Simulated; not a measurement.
# Er2Cs2S6Zn2, PBE: a self-consistent calculation at fixed positions

Program: an electronic-structure code (development build), plane waves with its own PAW datasets. The cell is a known structure type with other elements put in, then strained and with its atoms displaced. It was generated, and needn't be a real material.

## Input

Lengths are in Å, energies in eV and positions fractional. Keys for the starting density, mixing and convergence are left out.

```yaml
crystal:
  lattice:
    - [3.816764, -0.022978, -0.014309]
    - [1.952522, -7.501904, 0.005416]
    - [0.037739, 0.017259, -10.438322]
  atoms:
    - { symbol: Er, position: [0.009574, 0.97268, 0.002613] }
    - { symbol: Er, position: [0.988573, 0.999084, 0.499469] }
    - { symbol: Cs, position: [0.732746, 0.524672, 0.729821] }
    - { symbol: Cs, position: [0.260793, 0.445973, 0.264677] }
    - { symbol: S, position: [0.395452, 0.216612, 0.933075] }
    - { symbol: S, position: [0.585053, 0.78946, 0.453312] }
    - { symbol: S, position: [0.547756, 0.759598, 0.055286] }
    - { symbol: S, position: [0.437609, 0.241096, 0.54279] }
    - { symbol: S, position: [0.023155, 0.894457, 0.755206] }
    - { symbol: S, position: [0.887043, 0.127855, 0.254743] }
    - { symbol: Zn, position: [0.382467, 0.086127, 0.75029] }
    - { symbol: Zn, position: [0.546488, 0.919734, 0.24976] }
kpoints:
  mp_grid: { grid: [5, 3, 2], shift: [0.0, 0.5, 0.0] }
magnetization:
  spin_polarized: false
scf:
  occupations: { method: fermi_dirac }
  lower_state_search: "off"
hamiltonian:
  pseudopotentials: { kind: paw }
  xc: pbe
basis:
  ecutwfc: 420
```

## Result

- Free energy: -47578.8205 eV per cell, -3964.9017 eV per atom (its zero depends on the PAW datasets)
- Energy extrapolated to zero smearing: -47578.2564 eV per cell
- Valence electrons: 122
- k-points at the start of the run: 16
- Spin: not polarised

Electrons near each atom are the smooth valence density's integral over a sphere (radii in Å: Er 1.40, Cs 1.40, S 1.32, Zn 1.40). The spheres may overlap, only waves up to 11 Å⁻¹ are summed, and the values aren't ionic charges.

| Atom | Electrons |
|---|---|
| Er 1 | 20.17 |
| Er 2 | 20.20 |
| Cs 3 | 6.71 |
| Cs 4 | 6.72 |
| S 5 | 5.41 |
| S 6 | 5.47 |
| S 7 | 5.46 |
| S 8 | 5.37 |
| S 9 | 5.46 |
| S 10 | 5.42 |
| Zn 11 | 11.58 |
| Zn 12 | 11.41 |

Long-wave Fourier components of the smooth valence density, as its integral over the cell times exp(-iG·r), in electrons:

| h k l | d, Å | Re | Im |
|---|---|---|---|
| 0 0 1 | 10.438 | -2.09 | -0.19 |
| 0 1 0 | 7.490 | 56.2 | 1.25 |
| 0 1 -1 | 6.095 | -6.42 | 4.19 |
| 0 1 1 | 6.076 | 8.31 | 3.54 |
| 0 0 2 | 5.219 | 10.2 | 0.40 |
| 0 1 -2 | 4.289 | 20.9 | 3.69 |
| 0 1 2 | 4.275 | 24.8 | 6.22 |
| 0 2 0 | 3.745 | 35.7 | 6.95 |
| 1 1 0 | 3.709 | 11.6 | 0.26 |
| 1 0 0 | 3.688 | 9.66 | -2.29 |
| 0 2 -1 | 3.529 | -15.5 | 2.73 |
| 0 2 1 | 3.521 | 12.5 | 3.83 |
| 1 1 1 | 3.502 | 2.38 | -1.13 |
| 1 1 -1 | 3.488 | -1.86 | -0.68 |

This state isn't known to be the ground state.
